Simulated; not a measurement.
# CsHgF3, a composed functional: a self-consistent calculation at fixed positions

Program: an electronic-structure code (development build), plane waves with its own PAW datasets. The cell is disordered. It was generated, and needn't be a real material.

## Input

Lengths are in Å, energies in eV and positions fractional. Keys for the starting density, mixing and convergence are left out.

```yaml
crystal:
  lattice:
    - [4.898405, 0.457098, -0.435952]
    - [-0.357876, 4.62454, 6.9e-05]
    - [-0.616532, 0.613037, 4.818746]
  atoms:
    - { symbol: Cs, position: [0.322213, 0.066488, 0.346359] }
    - { symbol: Hg, position: [0.599818, 0.50401, 0.857945] }
    - { symbol: F, position: [0.822226, 0.07022, 0.889633] }
    - { symbol: F, position: [0.000413, 0.526553, 0.604991] }
    - { symbol: F, position: [0.01707, 0.706139, 0.91007] }
kpoints:
  mp_grid: { grid: [4, 4, 4], shift: [0.0, 0.5, 0.5] }
magnetization:
  spin_polarized: false
scf:
  occupations: { method: fermi_dirac }
  lower_state_search: "off"
hamiltonian:
  pseudopotentials: { kind: paw }
  xc: { exchange: r2scan, correlation: pbe }
basis:
  ecutwfc: 500
```

## Result

- Free energy: -21937.0727 eV per cell, -4387.4145 eV per atom (its zero depends on the PAW datasets)
- Energy extrapolated to zero smearing: -21937.0314 eV per cell
- Valence electrons: 50
- k-points at the start of the run: 32
- Spin: not polarised

Electrons near each atom are the smooth valence density's integral over a sphere (radii in Å: Cs 1.40, Hg 1.40, F 0.96). The spheres may overlap, only waves up to 11 Å⁻¹ are summed, and the values aren't ionic charges.

| Atom | Electrons |
|---|---|
| Cs 1 | 6.69 |
| Hg 2 | 18.40 |
| F 3 | 6.64 |
| F 4 | 6.64 |
| F 5 | 6.63 |

Long-wave Fourier components of the smooth valence density, as the integral over the cell of the density times exp(-iG·r), in electrons:

| h k l | d, Å | Re | Im |
|---|---|---|---|
| 1 0 0 | 4.834 | 0.11 | 9.58 |
| 0 0 1 | 4.750 | 12.3 | 19.6 |
| 0 1 0 | 4.592 | -13.4 | 2.63 |
| 1 0 -1 | 3.798 | 8.91 | 10.3 |
| 0 1 1 | 3.561 | -7.06 | -11.8 |
| 1 1 0 | 3.405 | 5.86 | -0.27 |
| 1 -1 0 | 3.259 | 3.10 | -11.4 |
| 0 1 -1 | 3.091 | 0.40 | 16.1 |
| 1 0 1 | 3.088 | -14.7 | 10.6 |
| 1 -1 -1 | 3.045 | 6.57 | -5.93 |
| 1 1 -1 | 2.821 | 14.9 | -5.36 |
| 1 1 1 | 2.717 | 12.1 | 10.3 |
| 1 -1 1 | 2.431 | 10.4 | 0.83 |
| 2 0 0 | 2.417 | 8.67 | -5.68 |

This state isn't known to be the ground state.
